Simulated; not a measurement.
# MoF2, HSE06 with spin-orbit coupling: a self-consistent calculation at fixed positions

Program: an electronic-structure code (development build), plane waves with its own PAW datasets. The cell is a known structure type with other elements put in, at an estimated volume. It was generated, and needn't be a real material.

## Input

Lengths are in Å, energies in eV and positions fractional. Keys for the starting density, mixing and convergence are left out.

```yaml
crystal:
  lattice:
    - [0.0, 2.635032, 2.635032]
    - [2.635032, 0.0, 2.635032]
    - [2.635032, 2.635032, 0.0]
  atoms:
    - { symbol: Mo, position: [0.0, 0.0, 0.0] }
    - { symbol: F, position: [0.25, 0.25, 0.25] }
    - { symbol: F, position: [0.75, 0.75, 0.75] }
kpoints:
  mp_grid: { grid: [4, 4, 4], shift: [0, 0, 0] }
magnetization:
  noncollinear: true
  spin_orbit: true
scf:
  occupations: { method: fermi_dirac }
hamiltonian:
  pseudopotentials: { kind: paw_fr }
  xc: hse06
basis:
  ecutwfc: 420
```

## Result

The hybrid ran on the mesh above. Its free energy and density were then corrected to a 6×6×6 mesh, by adding the change that a PBE run showed between the two meshes.

- Free energy: -6571.3046 eV per cell, -2190.4349 eV per atom (its zero depends on the PAW datasets)
- Valence electrons: 28
- k-points at the start of the run: 8
- Spin: spinor wavefunctions, with every site's spin moment under 0.01 μB

Electrons near each atom are the smooth valence density's integral over a sphere (radii in Å: Mo 1.40, F 0.96). The spheres may overlap, only waves up to 11 Å⁻¹ are summed, and the values aren't ionic charges.

| Atom | Electrons |
|---|---|
| Mo 1 | 12.33 |
| F 2 | 6.77 |
| F 3 | 6.77 |

Long-wave Fourier components of the smooth valence density, as its integral over the cell times exp(-iG·r), in electrons:

| h k l | d, Å | Re | Im |
|---|---|---|---|
| 0 1 0 | 3.043 | 7.79 | 0.00 |
| 1 0 0 | 3.043 | 7.79 | 0.00 |
| 1 1 1 | 3.043 | 7.79 | 0.00 |
| 0 0 1 | 3.043 | 7.79 | 0.00 |
| 0 1 1 | 2.635 | -3.31 | 0.00 |
| 1 0 1 | 2.635 | -3.31 | 0.00 |
| 1 1 0 | 2.635 | -3.31 | 0.00 |
| 1 -1 0 | 1.863 | 11.2 | 0.00 |
| 1 2 1 | 1.863 | 11.2 | 0.00 |
| 2 1 1 | 1.863 | 11.2 | 0.00 |
| 0 1 -1 | 1.863 | 11.2 | 0.00 |
| 1 0 -1 | 1.863 | 11.2 | 0.00 |
| 1 1 2 | 1.863 | 11.2 | 0.00 |
| 0 2 1 | 1.589 | 2.72 | 0.00 |

This state isn't known to be the ground state.
